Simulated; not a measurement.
# VRu, HSE06 with spin-orbit coupling: a self-consistent calculation at fixed positions

Program: an electronic-structure code (development build), plane waves with its own PAW datasets. The cell is strained, with displaced atoms. It was generated, and needn't be a real material.

## Input

Lengths are in Å, energies in eV and positions fractional. Keys for the starting density, mixing and convergence are left out.

```yaml
crystal:
  lattice:
    - [3.032648, 0.005654, 0.017933]
    - [0.005654, 3.005055, -0.00675]
    - [0.017933, -0.00675, 3.023637]
  atoms:
    - { symbol: V, position: [0.496045, 0.496924, 0.504754], spin: 2, spin_axis: [0.00593, -0.00223, 0.99998] }
    - { symbol: Ru, position: [0.001276, 0.997876, 0.00731], spin: 2, spin_axis: [0.00593, -0.00223, 0.99998] }
kpoints:
  mp_grid: { grid: [6, 6, 6], shift: [0, 0, 0] }
magnetization:
  noncollinear: true
  spin_orbit: true
scf:
  occupations: { method: fermi_dirac, width: 0.0235 }
hamiltonian:
  pseudopotentials: { kind: paw_fr }
  xc: hse06
basis:
  ecutwfc: 420
```

## Result

- Free energy: -8790.9759 eV per cell, -4395.4880 eV per atom (its zero depends on the PAW datasets)
- Energy extrapolated to zero smearing: -8790.9756 eV per cell
- Valence electrons: 29
- k-points at the start of the run: 216
- Spin: spinor wavefunctions
- Total spin moment of the cell: about (0.0, 0.0, 1.1) μB

Electrons near each atom are the smooth valence density's integral over a sphere (radii in Å: V 1.40, Ru 1.40). The spheres may overlap, only waves up to 11 Å⁻¹ are summed, and the values aren't ionic charges. The spin moments are the program's own, under a smooth weight round each atom that overlaps its neighbours', so an atom can show some of a neighbour's spin and they needn't add up to the total.

| Atom | Electrons | Spin moment (x, y, z), μB |
|---|---|---|
| V 1 | 12.45 | 0.01, 0.00, 1.31 |
| Ru 2 | 15.37 | 0.00, 0.00, -0.34 |

Long-wave Fourier components of the smooth valence density, as its integral over the cell times exp(-iG·r), in electrons:

| h k l | d, Å | Re | Im |
|---|---|---|---|
| 1 0 0 | 3.033 | 1.39 | -0.29 |
| 0 0 1 | 3.023 | 1.37 | -0.20 |
| 0 1 0 | 3.005 | 1.36 | -0.03 |
| 1 0 1 | 2.154 | 12.5 | -0.38 |
| 1 1 0 | 2.139 | 12.4 | 0.30 |
| 0 1 -1 | 2.136 | 12.4 | 0.67 |
| 1 -1 0 | 2.131 | 12.4 | -0.10 |
| 1 0 -1 | 2.128 | 12.3 | 0.57 |
| 0 1 1 | 2.127 | 12.3 | -0.27 |
| 1 -1 1 | 1.751 | -0.35 | -0.18 |
| 1 1 1 | 1.750 | -0.35 | -0.25 |
| 1 1 -1 | 1.742 | -0.35 | -0.13 |
| 1 -1 -1 | 1.732 | -0.38 | -0.06 |
| 2 0 0 | 1.516 | 6.85 | 0.14 |

This state isn't known to be the ground state.
